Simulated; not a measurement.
# W4Zr2, PBE: a self-consistent calculation at fixed positions

Program: an electronic-structure code (development build), plane waves with its own PAW datasets. The cell matches entry 4031775 of the Crystallography Open Database, at 1.019 times its volume per atom.

## Input

Lengths are in Å, energies in eV and positions fractional. Keys for the starting density, mixing and convergence are left out.

```yaml
crystal:
  lattice:
    - [0.0, 3.83919425, 3.83919425]
    - [3.83919425, 0.0, 3.83919425]
    - [3.83919425, 3.83919425, 0.0]
  atoms:
    - { symbol: W, position: [0.625, 0.625, 0.625] }
    - { symbol: W, position: [0.125, 0.625, 0.625] }
    - { symbol: W, position: [0.625, 0.625, 0.125] }
    - { symbol: W, position: [0.625, 0.125, 0.625] }
    - { symbol: Zr, position: [0.0, 0.0, 0.0] }
    - { symbol: Zr, position: [0.25, 0.25, 0.25] }
kpoints:
  mp_grid: { grid: [4, 4, 4], shift: [0.0, 0.0, 0.0] }
magnetization:
  spin_polarized: false
scf:
  occupations: { method: gaussian, width: 0.0223 }
hamiltonian:
  pseudopotentials: { kind: paw }
  xc: pbe
basis:
  ecutwfc: 420
```

## Result

- Free energy: -49907.9354 eV per cell, -8317.9892 eV per atom (its zero depends on the PAW datasets)
- Energy extrapolated to zero smearing: -49907.9354 eV per cell
- Valence electrons: 80
- k-points at the start of the run: 8
- Spin: not polarised

Electrons near each atom are the smooth valence density's integral over a sphere (radii in Å: W 1.40, Zr 1.40). The spheres may overlap, only waves up to 11 Å⁻¹ are summed, and the values aren't ionic charges.

| Atom | Electrons |
|---|---|
| W 1 | 12.60 |
| W 2 | 12.60 |
| W 3 | 12.60 |
| W 4 | 12.60 |
| Zr 5 | 9.96 |
| Zr 6 | 9.96 |

Long-wave Fourier components of the smooth valence density, as its integral over the cell times exp(-iG·r), in electrons:

| h k l | d, Å | Re | Im |
|---|---|---|---|
| 1 1 1 | 4.433 | -6.07 | -6.07 |
| 0 0 1 | 4.433 | -6.07 | 6.07 |
| 0 1 0 | 4.433 | -6.07 | 6.07 |
| 1 0 0 | 4.433 | -6.07 | 6.07 |
| 0 1 -1 | 2.715 | 10.4 | 0.00 |
| 1 0 -1 | 2.715 | 10.4 | 0.00 |
| 1 1 2 | 2.715 | 10.4 | 0.00 |
| 1 2 1 | 2.715 | 10.4 | 0.00 |
| 1 -1 0 | 2.715 | 10.4 | 0.00 |
| 2 1 1 | 2.715 | 10.4 | 0.00 |
| 0 1 2 | 2.315 | 11.2 | 11.2 |
| 0 2 1 | 2.315 | 11.2 | 11.2 |
| 1 0 2 | 2.315 | 11.2 | 11.2 |
| 1 2 2 | 2.315 | 11.2 | -11.2 |

This state isn't known to be the ground state.
